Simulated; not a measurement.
# CaB2O5Ni, PBE: a self-consistent calculation at fixed positions

Program: an electronic-structure code (development build), plane waves with its own PAW datasets. The cell is a known structure type with other elements put in, then strained and with its atoms displaced. It was generated, and needn't be a real material.

## Input

Lengths are in Å, energies in eV and positions fractional. Keys for the starting density, mixing and convergence are left out.

```yaml
crystal:
  lattice:
    - [3.071539, 4.31551, 0.045596]
    - [3.063088, -4.309529, 0.017576]
    - [0.363322, -0.011679, -3.708721]
  atoms:
    - { symbol: Ca, position: [0.014217, 0.00516, 0.984246] }
    - { symbol: B, position: [0.482093, 0.877788, 0.59243] }
    - { symbol: B, position: [0.127759, 0.501951, 0.420228] }
    - { symbol: O, position: [0.219651, 0.770177, 0.49033] }
    - { symbol: O, position: [0.542883, 0.091618, 0.763626] }
    - { symbol: O, position: [0.912906, 0.468931, 0.227989] }
    - { symbol: O, position: [0.675307, 0.759556, 0.541244] }
    - { symbol: O, position: [0.250584, 0.357161, 0.469384] }
    - { symbol: Ni, position: [0.595865, 0.425414, 0.503274], spin: 2.0 }
kpoints:
  mp_grid: { grid: [4, 4, 5], shift: [0.5, 0.5, 0.5] }
magnetization:
  spin_polarized: true
scf:
  occupations: { method: gaussian, width: 0.0319 }
hamiltonian:
  pseudopotentials: { kind: paw }
  xc: pbe
basis:
  ecutwfc: 420
```

## Result

- Free energy: -10810.2587 eV per cell, -1201.1399 eV per atom (its zero depends on the PAW datasets)
- Energy extrapolated to zero smearing: -10810.2587 eV per cell
- Valence electrons: 64
- k-points at the start of the run: 40
- Spin: collinear
- Total spin moment of the cell: about 0.0 μB

Electrons near each atom are the smooth valence density's integral over a sphere (radii in Å: Ca 1.40, B 1.15, O 0.95, Ni 1.38). The spheres may overlap, only waves up to 11 Å⁻¹ are summed, and the values aren't ionic charges. The spin moments are the program's own, from other spheres that don't overlap.

| Atom | Electrons | Spin moment, μB |
|---|---|---|
| Ca 1 | 8.30 | 0.00 |
| B 2 | 5.75 | 0.00 |
| B 3 | 6.62 | 0.00 |
| O 4 | 6.06 | 0.00 |
| O 5 | 5.96 | 0.01 |
| O 6 | 5.91 | 0.00 |
| O 7 | 5.96 | 0.00 |
| O 8 | 6.16 | 0.00 |
| Ni 9 | 19.14 | 0.01 |

Long-wave Fourier components of the smooth valence density, as its integral over the cell times exp(-iG·r), in electrons:

| h k l | d, Å | Re | Im |
|---|---|---|---|
| 1 0 0 | 4.993 | -8.23 | 5.10 |
| 0 1 0 | 4.981 | -10.4 | -3.50 |
| 1 -1 0 | 4.312 | 5.35 | -10.7 |
| 0 0 1 | 3.712 | -24.6 | 1.09 |
| 0 1 1 | 3.089 | 19.6 | 9.82 |
| 1 0 1 | 3.080 | 16.9 | -11.4 |
| 1 1 0 | 3.056 | 7.91 | -0.87 |
| 1 0 -1 | 2.887 | 19.2 | 7.49 |
| 0 1 -1 | 2.875 | 19.3 | -10.3 |
| 1 -1 -1 | 2.822 | -3.43 | 5.12 |
| 1 -1 1 | 2.804 | -3.42 | 7.14 |
| 2 -1 0 | 2.604 | 5.61 | 11.8 |
| 1 -2 0 | 2.599 | 2.92 | 11.4 |
| 2 0 0 | 2.496 | 5.09 | -16.2 |

This state isn't known to be the ground state.
